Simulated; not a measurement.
# Co3B2Ce, r2SCAN +U: a self-consistent calculation at fixed positions

Program: an electronic-structure code (development build), plane waves with its own PAW datasets. The cell is strained, with displaced atoms. It was generated, and needn't be a real material.

## Input

Lengths are in Å, energies in eV and positions fractional. Keys for the starting density, mixing and convergence are left out.

```yaml
crystal:
  lattice:
    - [4.96511265, -0.04958956, -0.01108745]
    - [-2.5255021, 4.26185752, 0.01312903]
    - [-0.00665553, 0.00525768, 3.03909358]
  atoms:
    - { symbol: Co, position: [0.49871, 0.00186081, 0.49062427] }
    - { symbol: Co, position: [0.50339392, 0.50135536, 0.50025624] }
    - { symbol: Co, position: [0.99730493, 0.50662481, 0.50618094] }
    - { symbol: B, position: [0.33743412, 0.66422805, 0.00699153] }
    - { symbol: B, position: [0.66759717, 0.33908729, 0.99933037] }
    - { symbol: Ce, position: [0.99184075, 0.00152847, 0.99764863] }
kpoints:
  mp_grid: { grid: [4, 4, 6], shift: [0.5, 0.5, 0.0] }
magnetization:
  spin_polarized: false
scf:
  occupations: { method: cold, width: 0.1142 }
hamiltonian:
  pseudopotentials: { kind: paw }
  xc: r2scan
  hubbard:
    projectors: atomic
    sites:
      - { species: Ce, l: f, u_eff: 2.24 }
      - { species: Co, l: d, u_eff: 4.72 }
basis:
  ecutwfc: 500
```

## Result

- Free energy: -22289.3890 eV per cell, -3714.8982 eV per atom (its zero depends on the PAW datasets)
- Energy extrapolated to zero smearing: -22289.3883 eV per cell
- Valence electrons: 69
- k-points at the start of the run: 48
- Spin: not polarised

Electrons near each atom are the smooth valence density's integral over a sphere (radii in Å: Co 1.39, B 1.15, Ce 1.40). The spheres may overlap, only waves up to 11 Å⁻¹ are summed, and the values aren't ionic charges.

| Atom | Electrons |
|---|---|
| Co 1 | 17.62 |
| Co 2 | 17.64 |
| Co 3 | 17.63 |
| B 4 | 3.02 |
| B 5 | 3.06 |
| Ce 6 | 9.43 |

Eigenvalues of the Hubbard occupation matrices (for one spin):

- Co 1 3d: 0.75 0.80 0.85 0.92 0.93
- Co 2 3d: 0.76 0.80 0.85 0.92 0.93
- Co 3 3d: 0.75 0.80 0.85 0.92 0.93
- Ce 6 4f: 0.04 0.06 0.06 0.08 0.09 0.09 0.14

Long-wave Fourier components of the smooth valence density, as its integral over the cell times exp(-iG·r), in electrons:

| h k l | d, Å | Re | Im |
|---|---|---|---|
| 1 -1 0 | 4.321 | -9.28 | -0.88 |
| 1 0 0 | 4.246 | -9.48 | 0.85 |
| 0 1 0 | 4.236 | -9.52 | 0.52 |
| 0 0 1 | 3.039 | -31.0 | -0.23 |
| 1 -1 -1 | 2.492 | 13.4 | 0.91 |
| 2 -1 0 | 2.482 | -6.62 | 0.13 |
| 1 -1 1 | 2.479 | 13.4 | 1.53 |
| 1 -2 0 | 2.476 | -6.71 | 1.03 |
| 1 0 -1 | 2.474 | 13.4 | -1.34 |
| 0 1 1 | 2.473 | 13.3 | -1.53 |
| 1 0 1 | 2.469 | 13.2 | 0.99 |
| 0 1 -1 | 2.465 | 13.2 | 0.62 |
| 1 1 0 | 2.434 | -6.75 | 0.05 |
| 2 -2 0 | 2.161 | 31.8 | 1.58 |

This state isn't known to be the ground state.
